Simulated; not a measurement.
# Ni2O4H4, r2SCAN: a self-consistent calculation at fixed positions

Program: an electronic-structure code (development build), plane waves with its own PAW datasets. The cell is a known structure type with other elements put in, at an estimated volume. It was generated, and needn't be a real material.

## Input

Lengths are in Å, energies in eV and positions fractional. Keys for the starting density, mixing and convergence are left out.

```yaml
crystal:
  lattice:
    - [3.06111426, 0.0, 0.0]
    - [1.53055713, -6.24686742, 0.0]
    - [0.0, 0.0, -3.86478159]
  atoms:
    - { symbol: Ni, position: [0.6863, 0.6274, 0.75] }
    - { symbol: Ni, position: [0.3137, 0.3726, 0.25] }
    - { symbol: O, position: [0.2842, 0.4316, 0.75] }
    - { symbol: O, position: [0.7158, 0.5684, 0.25] }
    - { symbol: O, position: [0.0724, 0.8552, 0.75] }
    - { symbol: O, position: [0.9276, 0.1448, 0.25] }
    - { symbol: H, position: [0.006582, 0.986836, 0.618251] }
    - { symbol: H, position: [0.993418, 0.013164, 0.118251] }
    - { symbol: H, position: [0.993418, 0.013164, 0.381749] }
    - { symbol: H, position: [0.006582, 0.986836, 0.881749] }
kpoints:
  mp_grid: { grid: [6, 3, 5], shift: [0.5, 0.5, 0.5] }
magnetization:
  spin_polarized: false
scf:
  occupations: { method: fermi_dirac, width: 0.0179 }
  lower_state_search: "off"
hamiltonian:
  pseudopotentials: { kind: paw }
  xc: r2scan
basis:
  ecutwfc: 500
```

## Result

- Free energy: -14018.7945 eV per cell, -1401.8794 eV per atom (its zero depends on the PAW datasets)
- Energy extrapolated to zero smearing: -14018.7900 eV per cell
- Valence electrons: 64
- k-points at the start of the run: 27
- Spin: not polarised

Electrons near each atom are the smooth valence density's integral over a sphere (radii in Å: Ni 1.38, O 0.95, H 0.66). The spheres may overlap, only waves up to 11 Å⁻¹ are summed, and the values aren't ionic charges.

| Atom | Electrons |
|---|---|
| Ni 1 | 18.15 |
| Ni 2 | 18.15 |
| O 3 | 5.69 |
| O 4 | 5.69 |
| O 5 | 6.06 |
| O 6 | 6.06 |
| H 7 | 1.21 |
| H 8 | 1.21 |
| H 9 | 1.21 |
| H 10 | 1.21 |

Long-wave Fourier components of the smooth valence density, as the integral over the cell of the density times exp(-iG·r), in electrons:

| h k l | d, Å | Re | Im |
|---|---|---|---|
| 0 1 0 | 6.247 | -23.5 | 0.00 |
| 0 1 1 | 3.287 | -23.7 | 0.00 |
| 0 1 -1 | 3.287 | 23.7 | 0.00 |
| 0 2 0 | 3.123 | 5.06 | 0.00 |
| 1 0 0 | 2.973 | -2.48 | 0.00 |
| 1 1 0 | 2.973 | -2.48 | 0.00 |
| 1 2 0 | 2.466 | 30.9 | 0.00 |
| 1 -1 0 | 2.466 | 30.9 | 0.00 |
| 0 2 1 | 2.429 | 10.8 | 0.00 |
| 0 2 -1 | 2.429 | -10.8 | 0.00 |
| 1 0 1 | 2.357 | -11.5 | 0.00 |
| 1 0 -1 | 2.357 | 11.5 | 0.00 |
| 1 1 1 | 2.357 | 11.5 | 0.00 |
| 1 1 -1 | 2.357 | -11.5 | 0.00 |

This state isn't known to be the ground state. Spin polarisation was switched off, and a magnetic state may lie much lower.
